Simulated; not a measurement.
# S2Ag2Ru2, PBEsol: a self-consistent calculation at fixed positions

Program: an electronic-structure code (development build), plane waves with its own PAW datasets. The cell is a known structure type with other elements put in, at an estimated volume. It was generated, and needn't be a real material.

## Input

Lengths are in Å, energies in eV and positions fractional. Keys for the starting density, mixing and convergence are left out.

```yaml
crystal:
  lattice:
    - [2.06869745, 3.39347869, 0.0]
    - [2.06869745, -3.39347869, 0.0]
    - [0.0, 0.0, -8.14231218]
  atoms:
    - { symbol: S, position: [0.8, 0.2, 0.75] }
    - { symbol: S, position: [0.2, 0.8, 0.25] }
    - { symbol: Ag, position: [0.0, 0.0, 0.0] }
    - { symbol: Ag, position: [0.0, 0.0, 0.5] }
    - { symbol: Ru, position: [0.46, 0.54, 0.75] }
    - { symbol: Ru, position: [0.54, 0.46, 0.25] }
kpoints:
  mp_grid: { grid: [5, 5, 3], shift: [0.0, 0.0, 0.0] }
magnetization:
  spin_polarized: false
scf:
  occupations: { method: fermi_dirac, width: 0.018 }
  lower_state_search: "off"
hamiltonian:
  pseudopotentials: { kind: paw }
  xc: pbesol
basis:
  ecutwfc: 420
```

## Result

- Free energy: -28445.1328 eV per cell, -4740.8555 eV per atom (its zero depends on the PAW datasets)
- Energy extrapolated to zero smearing: -28445.1296 eV per cell
- Valence electrons: 82
- k-points at the start of the run: 18
- Spin: not polarised

Electrons near each atom are the smooth valence density's integral over a sphere (radii in Å: S 1.32, Ag 1.40, Ru 1.40). The spheres may overlap, only waves up to 11 Å⁻¹ are summed, and the values aren't ionic charges.

| Atom | Electrons |
|---|---|
| S 1 | 5.63 |
| S 2 | 5.63 |
| Ag 3 | 18.09 |
| Ag 4 | 18.09 |
| Ru 5 | 15.16 |
| Ru 6 | 15.16 |

Long-wave Fourier components of the smooth valence density, as its integral over the cell times exp(-iG·r), in electrons:

| h k l | d, Å | Re | Im |
|---|---|---|---|
| 0 0 2 | 4.071 | -1.30 | 0.00 |
| 0 1 0 | 3.533 | 8.55 | 0.00 |
| 1 0 0 | 3.533 | 8.55 | 0.00 |
| 1 -1 0 | 3.393 | 41.1 | 0.00 |
| 0 1 1 | 3.241 | 0.35 | 0.00 |
| 0 1 -1 | 3.241 | -0.35 | 0.00 |
| 1 0 1 | 3.241 | -0.35 | 0.00 |
| 1 0 -1 | 3.241 | 0.35 | 0.00 |
| 1 -1 1 | 3.132 | -12.8 | 0.00 |
| 1 -1 -1 | 3.132 | 12.8 | 0.00 |
| 0 1 2 | 2.668 | 38.2 | 0.00 |
| 0 1 -2 | 2.668 | 38.2 | 0.00 |
| 1 0 2 | 2.668 | 38.2 | 0.00 |
| 1 0 -2 | 2.668 | 38.2 | 0.00 |

This state isn't known to be the ground state.
